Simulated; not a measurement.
# DyMg, a composed functional: a self-consistent calculation at fixed positions

Program: an electronic-structure code (development build), plane waves with its own PAW datasets. The cell is a known structure type with other elements put in, at an estimated volume. It was generated, and needn't be a real material.

## Input

Lengths are in Å, energies in eV and positions fractional. Keys for the starting density, mixing and convergence are left out.

```yaml
crystal:
  lattice:
    - [3.731985, 0.0, 0.0]
    - [0.0, 3.731985, 0.0]
    - [0.0, 0.0, 3.731985]
  atoms:
    - { symbol: Dy, position: [0.5, 0.5, 0.5] }
    - { symbol: Mg, position: [0.0, 0.0, 0.0] }
kpoints:
  mp_grid: { grid: [3, 3, 3], shift: [0, 0, 0] }
magnetization:
  spin_polarized: false
scf:
  occupations: { method: cold, width: 0.0164 }
hamiltonian:
  pseudopotentials: { kind: paw }
  xc:
    exchange: pbe
    correlation: pbe
    exx: { coeff: 0.192, omega: 0.327 }
basis:
  ecutwfc: 420
```

## Result

The hybrid ran on the mesh above. Its free energy and density were then corrected to a 5×5×5 mesh, by adding the change that a PBE run showed between the two meshes.

- Free energy: -12524.4422 eV per cell, -6262.2211 eV per atom (its zero depends on the PAW datasets)
- Valence electrons: 30
- Spin: not polarised

Electrons near each atom are the smooth valence density's integral over a sphere (radii in Å: Dy 1.40, Mg 1.40). The spheres may overlap, only waves up to 11 Å⁻¹ are summed, and the values aren't ionic charges.

| Atom | Electrons |
|---|---|
| Dy 1 | 17.92 |
| Mg 2 | 9.03 |

Long-wave Fourier components of the smooth valence density, as its integral over the cell times exp(-iG·r), in electrons:

| h k l | d, Å | Re | Im |
|---|---|---|---|
| 0 0 1 | 3.732 | -6.71 | 0.00 |
| 0 1 0 | 3.732 | -6.64 | 0.00 |
| 1 0 0 | 3.732 | -6.64 | 0.00 |
| 0 1 1 | 2.639 | 18.2 | 0.00 |
| 0 1 -1 | 2.639 | 18.2 | 0.00 |
| 1 0 1 | 2.639 | 18.2 | 0.00 |
| 1 0 -1 | 2.639 | 18.2 | 0.00 |
| 1 1 0 | 2.639 | 18.2 | 0.00 |
| 1 -1 0 | 2.639 | 18.2 | 0.00 |
| 1 1 1 | 2.155 | -3.61 | 0.00 |
| 1 1 -1 | 2.155 | -3.61 | 0.00 |
| 1 -1 1 | 2.155 | -3.61 | 0.00 |
| 1 -1 -1 | 2.155 | -3.61 | 0.00 |
| 0 0 2 | 1.866 | 13.5 | 0.00 |

A later search on this cell and these settings reached a lower state, so the state above isn't the ground state.
